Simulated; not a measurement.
# SbPdTb, PBE: a self-consistent calculation at fixed positions

Program: an electronic-structure code (development build), plane waves with its own PAW datasets. The cell is a known structure type with other elements put in, at an estimated volume. It was generated, and needn't be a real material.

## Input

Lengths are in Å, energies in eV and positions fractional. Keys for the starting density, mixing and convergence are left out.

```yaml
crystal:
  lattice:
    - [0.0, 3.25005, 3.25005]
    - [3.25005, 0.0, 3.25005]
    - [3.25005, 3.25005, 0.0]
  atoms:
    - { symbol: Sb, position: [0.0, 0.0, 0.0] }
    - { symbol: Pd, position: [0.25, 0.25, 0.25] }
    - { symbol: Tb, position: [0.5, 0.5, 0.5] }
kpoints:
  mp_grid: { grid: [5, 5, 5], shift: [0.0, 0.0, 0.0] }
magnetization:
  spin_polarized: false
scf:
  occupations: { method: fermi_dirac }
  lower_state_search: "off"
hamiltonian:
  pseudopotentials: { kind: paw }
  xc: pbe
basis:
  ecutwfc: 420
```

## Result

- Free energy: -23398.8764 eV per cell, -7799.6255 eV per atom (its zero depends on the PAW datasets)
- Energy extrapolated to zero smearing: -23398.4538 eV per cell
- Valence electrons: 52
- k-points at the start of the run: 10
- Spin: not polarised

Electrons near each atom are the smooth valence density's integral over a sphere (radii in Å: Sb 1.40, Pd 1.40, Tb 1.40). The spheres may overlap, only waves up to 11 Å⁻¹ are summed, and the values aren't ionic charges.

| Atom | Electrons |
|---|---|
| Sb 1 | 13.23 |
| Pd 2 | 17.52 |
| Tb 3 | 16.96 |

Long-wave Fourier components of the smooth valence density, as the integral over the cell of the density times exp(-iG·r), in electrons:

| h k l | d, Å | Re | Im |
|---|---|---|---|
| 0 0 1 | 3.753 | -3.03 | -13.5 |
| 0 1 0 | 3.753 | -3.03 | -13.5 |
| 1 0 0 | 3.753 | -3.03 | -13.5 |
| 1 1 1 | 3.753 | -3.03 | 13.5 |
| 0 1 1 | 3.250 | 9.42 | 0.00 |
| 1 0 1 | 3.250 | 9.42 | 0.00 |
| 1 1 0 | 3.250 | 9.42 | 0.00 |
| 0 1 -1 | 2.298 | 24.9 | 0.00 |
| 1 0 -1 | 2.298 | 24.9 | 0.00 |
| 1 1 2 | 2.298 | 24.9 | 0.00 |
| 1 -1 0 | 2.298 | 24.9 | 0.00 |
| 1 2 1 | 2.298 | 24.9 | 0.00 |
| 2 1 1 | 2.298 | 24.9 | 0.00 |
| 0 1 2 | 1.960 | -1.82 | 7.09 |

This state isn't known to be the ground state. Spin polarisation was switched off, and a magnetic state may lie much lower.
